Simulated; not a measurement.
# Cl6HgSn, a composed functional: a self-consistent calculation at fixed positions

Program: an electronic-structure code (development build), plane waves with its own PAW datasets. The cell is a known structure type with other elements put in, then strained and with its atoms displaced. It was generated, and needn't be a real material.

## Input

Lengths are in Å, energies in eV and positions fractional. Keys for the starting density, mixing and convergence are left out.

```yaml
crystal:
  lattice:
    - [6.531111, -0.111832, 0.010664]
    - [-3.362405, 5.848946, 0.044872]
    - [0.074145, -3.809947, 5.842148]
  atoms:
    - { symbol: Cl, position: [0.465437, 0.252728, 0.249084] }
    - { symbol: Cl, position: [0.01207, 0.433568, 0.261816] }
    - { symbol: Cl, position: [0.801859, 0.820848, 0.242985] }
    - { symbol: Cl, position: [0.559702, 0.766004, 0.747804] }
    - { symbol: Cl, position: [0.00916, 0.571028, 0.738216] }
    - { symbol: Cl, position: [0.184158, 0.156807, 0.75342] }
    - { symbol: Hg, position: [0.517255, 0.998149, 0.501449] }
    - { symbol: Sn, position: [0.990154, 0.014092, 0.005561] }
kpoints:
  mp_grid: { grid: [4, 4, 3], shift: [0.5, 0.5, 0.5] }
magnetization:
  spin_polarized: false
scf:
  occupations: { method: fermi_dirac }
  lower_state_search: "off"
hamiltonian:
  pseudopotentials: { kind: paw }
  xc:
    exchange: { pbe: { weight: 1.0, kappa: 0.691, mu: 0.1835 } }
    correlation: pbesol
basis:
  ecutwfc: 420
```

## Result

- Free energy: -26214.9010 eV per cell, -3276.8626 eV per atom (its zero depends on the PAW datasets)
- Energy extrapolated to zero smearing: -26214.8938 eV per cell
- Valence electrons: 76
- k-points at the start of the run: 24
- Spin: not polarised

Electrons near each atom are the smooth valence density's integral over a sphere (radii in Å: Cl 1.28, Hg 1.40, Sn 1.40). The spheres may overlap, only waves up to 11 Å⁻¹ are summed, and the values aren't ionic charges.

| Atom | Electrons |
|---|---|
| Cl 1 | 6.06 |
| Cl 2 | 6.13 |
| Cl 3 | 6.11 |
| Cl 4 | 6.10 |
| Cl 5 | 6.07 |
| Cl 6 | 6.14 |
| Hg 7 | 18.19 |
| Sn 8 | 12.06 |

Long-wave Fourier components of the smooth valence density, as its integral over the cell times exp(-iG·r), in electrons:

| h k l | d, Å | Re | Im |
|---|---|---|---|
| 0 0 1 | 5.875 | -6.17 | -0.22 |
| 1 -1 0 | 5.494 | -1.84 | 3.86 |
| 0 1 -1 | 5.472 | 1.55 | -2.35 |
| 1 0 0 | 5.361 | -0.99 | 2.77 |
| 0 1 0 | 4.878 | 22.9 | -0.33 |
| 1 -1 1 | 4.816 | 23.4 | -1.06 |
| 1 0 -1 | 4.705 | 19.3 | -1.22 |
| 1 -1 -1 | 3.511 | 26.6 | 0.08 |
| 1 0 1 | 3.484 | 27.3 | -0.73 |
| 0 1 -2 | 3.477 | 24.6 | -0.04 |
| 1 -2 1 | 3.373 | 11.0 | 0.72 |
| 1 1 -1 | 3.274 | 12.0 | -0.94 |
| 2 -1 0 | 3.264 | 12.0 | 0.08 |
| 0 1 1 | 3.035 | -7.96 | -0.14 |

This state isn't known to be the ground state.
